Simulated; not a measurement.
# H8Mo7Cl16, r2SCAN: a self-consistent calculation at fixed positions

Program: an electronic-structure code (development build), plane waves with its own PAW datasets. The cell is a crystal's, with a point defect. It was generated, and needn't be a real material.

## Input

Lengths are in Å, energies in eV and positions fractional. Keys for the starting density, mixing and convergence are left out.

```yaml
crystal:
  lattice:
    - [7.361007, -4.158011, 0.021174]
    - [2.929104, 8.332474, 0.004956]
    - [2.94489, 2.071459, 8.045761]
  atoms:
    - { symbol: H, position: [0.248505, 0.370582, 0.253601] }
    - { symbol: H, position: [0.254534, 0.366869, 0.74522] }
    - { symbol: H, position: [0.243495, 0.873529, 0.25498] }
    - { symbol: H, position: [0.252134, 0.869141, 0.760993] }
    - { symbol: H, position: [0.757568, 0.137541, 0.23801] }
    - { symbol: H, position: [0.744036, 0.124286, 0.762086] }
    - { symbol: H, position: [0.742642, 0.612421, 0.26389] }
    - { symbol: H, position: [0.738444, 0.617125, 0.753258] }
    - { symbol: Mo, position: [0.998327, 0.997591, 0.991833] }
    - { symbol: Mo, position: [0.989418, 0.996716, 0.501531] }
    - { symbol: Mo, position: [0.996368, 0.501214, 0.001226] }
    - { symbol: Mo, position: [0.987807, 0.492764, 0.505449] }
    - { symbol: Mo, position: [0.494828, 0.758517, 0.992553] }
    - { symbol: Mo, position: [0.514847, 0.752142, 0.492211] }
    - { symbol: Mo, position: [0.501091, 0.255778, 0.999072] }
    - { symbol: Cl, position: [0.148316, 0.216007, 0.135977] }
    - { symbol: Cl, position: [0.151869, 0.216496, 0.646587] }
    - { symbol: Cl, position: [0.145123, 0.71459, 0.148778] }
    - { symbol: Cl, position: [0.141865, 0.71755, 0.647053] }
    - { symbol: Cl, position: [0.635398, 0.962054, 0.152748] }
    - { symbol: Cl, position: [0.637897, 0.960523, 0.644282] }
    - { symbol: Cl, position: [0.633658, 0.459905, 0.154829] }
    - { symbol: Cl, position: [0.650521, 0.476547, 0.641328] }
    - { symbol: Cl, position: [0.356595, 0.525263, 0.348604] }
    - { symbol: Cl, position: [0.343137, 0.530999, 0.851849] }
    - { symbol: Cl, position: [0.36437, 0.039581, 0.339184] }
    - { symbol: Cl, position: [0.355762, 0.04953, 0.851696] }
    - { symbol: Cl, position: [0.857795, 0.28915, 0.347945] }
    - { symbol: Cl, position: [0.857965, 0.281794, 0.854596] }
    - { symbol: Cl, position: [0.856952, 0.777035, 0.351862] }
    - { symbol: Cl, position: [0.862765, 0.778941, 0.849922] }
kpoints:
  mp_grid: { grid: [3, 3, 3], shift: [0.5, 0.5, 0.0] }
magnetization:
  spin_polarized: false
scf:
  occupations: { method: cold, width: 0.0109 }
  lower_state_search: "off"
hamiltonian:
  pseudopotentials: { kind: paw }
  xc: r2scan
basis:
  ecutwfc: 500
```

## Result

- Free energy: -52209.3210 eV per cell, -1684.1716 eV per atom (its zero depends on the PAW datasets)
- Energy extrapolated to zero smearing: -52209.3212 eV per cell
- Valence electrons: 218
- k-points at the start of the run: 14
- Spin: not polarised

Electrons near each atom are the smooth valence density's integral over a sphere (radii in Å: H 0.66, Mo 1.40, Cl 1.28). The spheres may overlap, only waves up to 11 Å⁻¹ are summed, and the values aren't ionic charges.

| Atom | Electrons |
|---|---|
| H 1 | 0.44 |
| H 2 | 0.45 |
| H 3 | 0.42 |
| H 4 | 0.45 |
| H 5 | 0.46 |
| H 6 | 0.46 |
| H 7 | 0.46 |
| H 8 | 0.43 |
| Mo 9 | 12.00 |
| Mo 10 | 11.98 |
| Mo 11 | 12.01 |
| Mo 12 | 12.00 |
| Mo 13 | 11.97 |
| Mo 14 | 12.01 |
| Mo 15 | 12.00 |
| Cl 16 | 6.14 |
| Cl 17 | 6.12 |
| Cl 18 | 6.14 |
| Cl 19 | 6.14 |
| Cl 20 | 6.15 |
| Cl 21 | 6.13 |
| Cl 22 | 6.12 |
| Cl 23 | 6.12 |
| Cl 24 | 6.12 |
| Cl 25 | 6.15 |
| Cl 26 | 6.10 |
| Cl 27 | 6.13 |
| Cl 28 | 6.13 |
| Cl 29 | 6.15 |
| Cl 30 | 6.16 |
| Cl 31 | 6.15 |

Long-wave Fourier components of the smooth valence density, as its integral over the cell times exp(-iG·r), in electrons:

| h k l | d, Å | Re | Im |
|---|---|---|---|
| 0 1 0 | 8.058 | -0.67 | 11.7 |
| 1 0 0 | 8.050 | 12.0 | 1.96 |
| 0 0 1 | 8.039 | 12.8 | 0.36 |
| 0 1 1 | 7.203 | 0.49 | -12.1 |
| 1 -1 0 | 6.588 | 0.61 | 10.3 |
| 1 0 1 | 6.587 | -10.8 | -1.75 |
| 1 1 1 | 5.373 | 1.65 | 11.4 |
| 1 -1 -1 | 5.363 | -1.74 | -12.3 |
| 1 1 0 | 5.089 | -3.08 | -10.5 |
| 1 0 -1 | 5.079 | -11.0 | -6.29 |
| 1 -1 1 | 4.864 | -2.02 | -10.0 |
| 0 1 -1 | 4.852 | 1.08 | -12.1 |
| 0 2 1 | 4.309 | -9.22 | -0.61 |
| 0 1 2 | 4.300 | -0.90 | 10.4 |

This state isn't known to be the ground state.
